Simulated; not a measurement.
# PbNbI3, r2SCAN: a self-consistent calculation at fixed positions

Program: an electronic-structure code (development build), plane waves with its own PAW datasets. The cell is a known structure type with other elements put in, at an estimated volume. It was generated, and needn't be a real material.

## Input

Lengths are in Å, energies in eV and positions fractional. Keys for the starting density, mixing and convergence are left out.

```yaml
crystal:
  lattice:
    - [5.309576, 0.0, 0.0]
    - [0.0, 5.309576, 0.0]
    - [0.0, 0.0, 6.49147]
  atoms:
    - { symbol: Pb, position: [0.0, 0.0, 0.0] }
    - { symbol: Nb, position: [0.5, 0.5, 0.5677] }
    - { symbol: I, position: [0.5, 0.5, 0.2087] }
    - { symbol: I, position: [0.5, 0.0, 0.6919] }
    - { symbol: I, position: [0.0, 0.5, 0.6919] }
kpoints:
  mp_grid: { grid: [4, 4, 3], shift: [0.0, 0.0, 0.5] }
magnetization:
  spin_polarized: false
scf:
  occupations: { method: fermi_dirac }
  lower_state_search: "off"
hamiltonian:
  pseudopotentials: { kind: paw }
  xc: r2scan
basis:
  ecutwfc: 500
```

## Result

- Free energy: -39066.9895 eV per cell, -7813.3979 eV per atom (its zero depends on the PAW datasets)
- Energy extrapolated to zero smearing: -39066.8827 eV per cell
- Valence electrons: 78
- k-points at the start of the run: 12
- Spin: not polarised

Electrons near each atom are the smooth valence density's integral over a sphere (radii in Å: Pb 1.40, Nb 1.40, I 1.40). The spheres may overlap, only waves up to 11 Å⁻¹ are summed, and the values aren't ionic charges.

| Atom | Electrons |
|---|---|
| Pb 1 | 11.86 |
| Nb 2 | 11.65 |
| I 3 | 15.29 |
| I 4 | 15.17 |
| I 5 | 15.17 |

Long-wave Fourier components of the smooth valence density, as its integral over the cell times exp(-iG·r), in electrons:

| h k l | d, Å | Re | Im |
|---|---|---|---|
| 0 0 1 | 6.492 | -5.12 | 18.0 |
| 0 1 0 | 5.310 | -13.3 | 0.00 |
| 1 0 0 | 5.310 | -13.3 | 0.00 |
| 0 1 1 | 4.110 | 14.6 | 8.54 |
| 0 1 -1 | 4.110 | 14.6 | -8.54 |
| 1 0 1 | 4.110 | 14.6 | 8.54 |
| 1 0 -1 | 4.110 | 14.6 | -8.54 |
| 1 1 0 | 3.754 | 5.50 | 0.00 |
| 1 -1 0 | 3.754 | 5.50 | 0.00 |
| 1 1 1 | 3.250 | 11.7 | -27.6 |
| 1 1 -1 | 3.250 | 11.7 | 27.6 |
| 1 -1 1 | 3.250 | 11.7 | -27.6 |
| 1 -1 -1 | 3.250 | 11.7 | 27.6 |
| 0 0 2 | 3.246 | -12.5 | -25.2 |

This state isn't known to be the ground state.
